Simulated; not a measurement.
# Fe2AlB2, a composed functional: a self-consistent calculation at fixed positions

Program: an electronic-structure code (development build), plane waves with its own PAW datasets. The cell is strained, with displaced atoms. It was generated, and needn't be a real material.

## Input

Lengths are in Å, energies in eV and positions fractional. Keys for the starting density, mixing and convergence are left out.

```yaml
crystal:
  lattice:
    - [3.036628, -0.044865, -0.044461]
    - [1.602763, -5.660805, -0.029235]
    - [0.043466, -0.003638, -2.885305]
  atoms:
    - { symbol: Fe, position: [0.159762, 0.711346, 0.009913] }
    - { symbol: Fe, position: [0.884391, 0.29047, 0.02894] }
    - { symbol: Al, position: [0.509016, 0.98994, 0.494527] }
    - { symbol: B, position: [0.761314, 0.581827, 0.511735] }
    - { symbol: B, position: [0.297893, 0.412019, 0.490366] }
kpoints:
  mp_grid: { grid: [4, 2, 4], shift: [0, 0, 0] }
magnetization:
  spin_polarized: false
scf:
  occupations: { method: fermi_dirac }
hamiltonian:
  pseudopotentials: { kind: paw }
  xc:
    exchange: hjs_pbesol
    correlation: pbesol
    exx: { coeff: 0.301, omega: 0.155 }
basis:
  ecutwfc: 420
```

## Result

The hybrid ran on the mesh above. Its free energy and density were then corrected to a 6×3×6 mesh, by adding the change that a PBEsol run showed between the two meshes.

- Free energy: -9751.7718 eV per cell, -1950.3544 eV per atom (its zero depends on the PAW datasets)
- Valence electrons: 41
- k-points at the start of the run: 20
- Spin: not polarised

Electrons near each atom are the smooth valence density's integral over a sphere (radii in Å: Fe 1.40, Al 1.40, B 1.15). The spheres may overlap, only waves up to 11 Å⁻¹ are summed, and the values aren't ionic charges.

| Atom | Electrons |
|---|---|
| Fe 1 | 16.27 |
| Fe 2 | 16.27 |
| Al 3 | 2.34 |
| B 4 | 3.25 |
| B 5 | 3.23 |

Long-wave Fourier components of the smooth valence density, as its integral over the cell times exp(-iG·r), in electrons:

| h k l | d, Å | Re | Im |
|---|---|---|---|
| 0 1 0 | 5.636 | -9.30 | 0.09 |
| 1 1 0 | 2.952 | 11.4 | -1.72 |
| 1 0 0 | 2.909 | 13.8 | -1.95 |
| 0 0 1 | 2.884 | 19.5 | -2.80 |
| 0 2 0 | 2.818 | -17.9 | 0.34 |
| 0 1 1 | 2.570 | -4.78 | 0.82 |
| 0 1 -1 | 2.566 | -2.19 | -0.41 |
| 1 2 0 | 2.396 | -16.8 | 2.52 |
| 1 -1 0 | 2.327 | -16.1 | 2.06 |
| 1 1 1 | 2.094 | 9.41 | -2.53 |
| 1 0 1 | 2.077 | 11.5 | -3.10 |
| 1 1 -1 | 2.034 | 10.9 | -0.29 |
| 1 0 -1 | 2.020 | 10.1 | -0.19 |
| 0 2 1 | 2.018 | -14.6 | 1.93 |

This state isn't known to be the ground state.
